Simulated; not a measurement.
# Hg2I4, a composed functional: a self-consistent calculation at fixed positions

Program: an electronic-structure code (development build), plane waves with its own PAW datasets. The cell matches entry 9015723 of the Crystallography Open Database, at 1.043 times its volume per atom.

## Input

Lengths are in Å, energies in eV and positions fractional. Keys for the starting density, mixing and convergence are left out.

```yaml
crystal:
  lattice:
    - [4.42118138, 0.0, 0.0]
    - [0.0, 4.42118138, 0.0]
    - [0.0, 0.0, 12.51011805]
  atoms:
    - { symbol: Hg, position: [0.25, 0.75, 0.25] }
    - { symbol: Hg, position: [0.75, 0.25, 0.75] }
    - { symbol: I, position: [0.25, 0.25, 0.3909] }
    - { symbol: I, position: [0.25, 0.25, 0.8909] }
    - { symbol: I, position: [0.75, 0.75, 0.6091] }
    - { symbol: I, position: [0.75, 0.75, 0.1091] }
kpoints:
  mp_grid: { grid: [4, 4, 2], shift: [0.0, 0.0, 0.5] }
magnetization:
  spin_polarized: false
scf:
  occupations: { method: fermi_dirac, width: 0.0168 }
  lower_state_search: "off"
hamiltonian:
  pseudopotentials: { kind: paw }
  xc: { exchange: r2scan, correlation: pbe }
basis:
  ecutwfc: 500
```

## Result

- Free energy: -57764.6693 eV per cell, -9627.4449 eV per atom (its zero depends on the PAW datasets)
- Energy extrapolated to zero smearing: -57764.6693 eV per cell
- Valence electrons: 108
- k-points at the start of the run: 6
- Spin: not polarised

Electrons near each atom are the smooth valence density's integral over a sphere (radii in Å: Hg 1.40, I 1.40). The spheres may overlap, only waves up to 11 Å⁻¹ are summed, and the values aren't ionic charges.

| Atom | Electrons |
|---|---|
| Hg 1 | 18.50 |
| Hg 2 | 18.50 |
| I 3 | 15.09 |
| I 4 | 15.09 |
| I 5 | 15.09 |
| I 6 | 15.09 |

Long-wave Fourier components of the smooth valence density, as its integral over the cell times exp(-iG·r), in electrons:

| h k l | d, Å | Re | Im |
|---|---|---|---|
| 0 0 2 | 6.255 | -23.5 | 0.00 |
| 0 1 1 | 4.168 | 30.5 | 0.00 |
| 0 1 -1 | 4.168 | -30.5 | 0.00 |
| 1 0 1 | 4.168 | -30.5 | 0.00 |
| 1 0 -1 | 4.168 | 30.5 | 0.00 |
| 0 1 2 | 3.610 | 45.7 | 0.00 |
| 0 1 -2 | 3.610 | -45.7 | 0.00 |
| 1 0 2 | 3.610 | 45.7 | 0.00 |
| 1 0 -2 | 3.610 | -45.7 | 0.00 |
| 0 0 4 | 3.127 | -12.8 | 0.00 |
| 1 1 0 | 3.126 | -15.9 | 0.00 |
| 1 -1 0 | 3.126 | 15.9 | 0.00 |
| 0 1 3 | 3.034 | -25.4 | 0.00 |
| 0 1 -3 | 3.034 | 25.4 | 0.00 |

This state isn't known to be the ground state.
